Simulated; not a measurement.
# CsSi, a composed functional: a self-consistent calculation at fixed positions

Program: an electronic-structure code (development build), plane waves with its own PAW datasets. The cell is a known structure type with other elements put in, then strained and with its atoms displaced. It was generated, and needn't be a real material.

## Input

Lengths are in Å, energies in eV and positions fractional. Keys for the starting density, mixing and convergence are left out.

```yaml
crystal:
  lattice:
    - [0.04435, 3.322218, 3.395083]
    - [3.422146, 0.038846, 3.400587]
    - [3.376592, 3.282167, 0.084401]
  atoms:
    - { symbol: Cs, position: [0.985882, 0.997751, 0.034509] }
    - { symbol: Si, position: [0.525778, 0.3893, 0.55552] }
kpoints:
  mp_grid: { grid: [5, 5, 5], shift: [0.5, 0.0, 0.5] }
magnetization:
  spin_polarized: false
scf:
  occupations: { method: fermi_dirac, width: 0.0148 }
  lower_state_search: "off"
hamiltonian:
  pseudopotentials: { kind: paw }
  xc: { exchange: r2scan, correlation: pbe }
basis:
  ecutwfc: 500
```

## Result

- Free energy: -6320.9873 eV per cell, -3160.4936 eV per atom (its zero depends on the PAW datasets)
- Energy extrapolated to zero smearing: -6320.9857 eV per cell
- Valence electrons: 13
- k-points at the start of the run: 63
- Spin: not polarised

Electrons near each atom are the smooth valence density's integral over a sphere (radii in Å: Cs 1.40, Si 1.40). The spheres may overlap, only waves up to 11 Å⁻¹ are summed, and the values aren't ionic charges.

| Atom | Electrons |
|---|---|
| Cs 1 | 6.73 |
| Si 2 | 2.86 |

Long-wave Fourier components of the smooth valence density, as its integral over the cell times exp(-iG·r), in electrons:

| h k l | d, Å | Re | Im |
|---|---|---|---|
| 1 1 1 | 3.918 | 2.66 | -0.85 |
| 0 1 0 | 3.857 | 3.08 | -1.07 |
| 1 0 0 | 3.851 | 2.63 | 0.68 |
| 0 0 1 | 3.789 | 2.57 | -0.33 |
| 0 1 1 | 3.376 | 4.89 | -0.24 |
| 1 1 0 | 3.354 | 4.77 | 1.08 |
| 1 0 1 | 3.282 | 4.63 | -1.11 |
| 1 2 1 | 2.412 | 1.79 | 0.10 |
| 2 1 1 | 2.374 | 1.84 | -0.03 |
| 1 -1 0 | 2.354 | 1.63 | -0.14 |
| 1 1 2 | 2.352 | 1.71 | -0.52 |
| 1 0 -1 | 2.348 | 1.69 | 0.49 |
| 0 1 -1 | 2.318 | 1.45 | 0.57 |
| 1 2 2 | 2.049 | 0.67 | -0.26 |

This state isn't known to be the ground state.
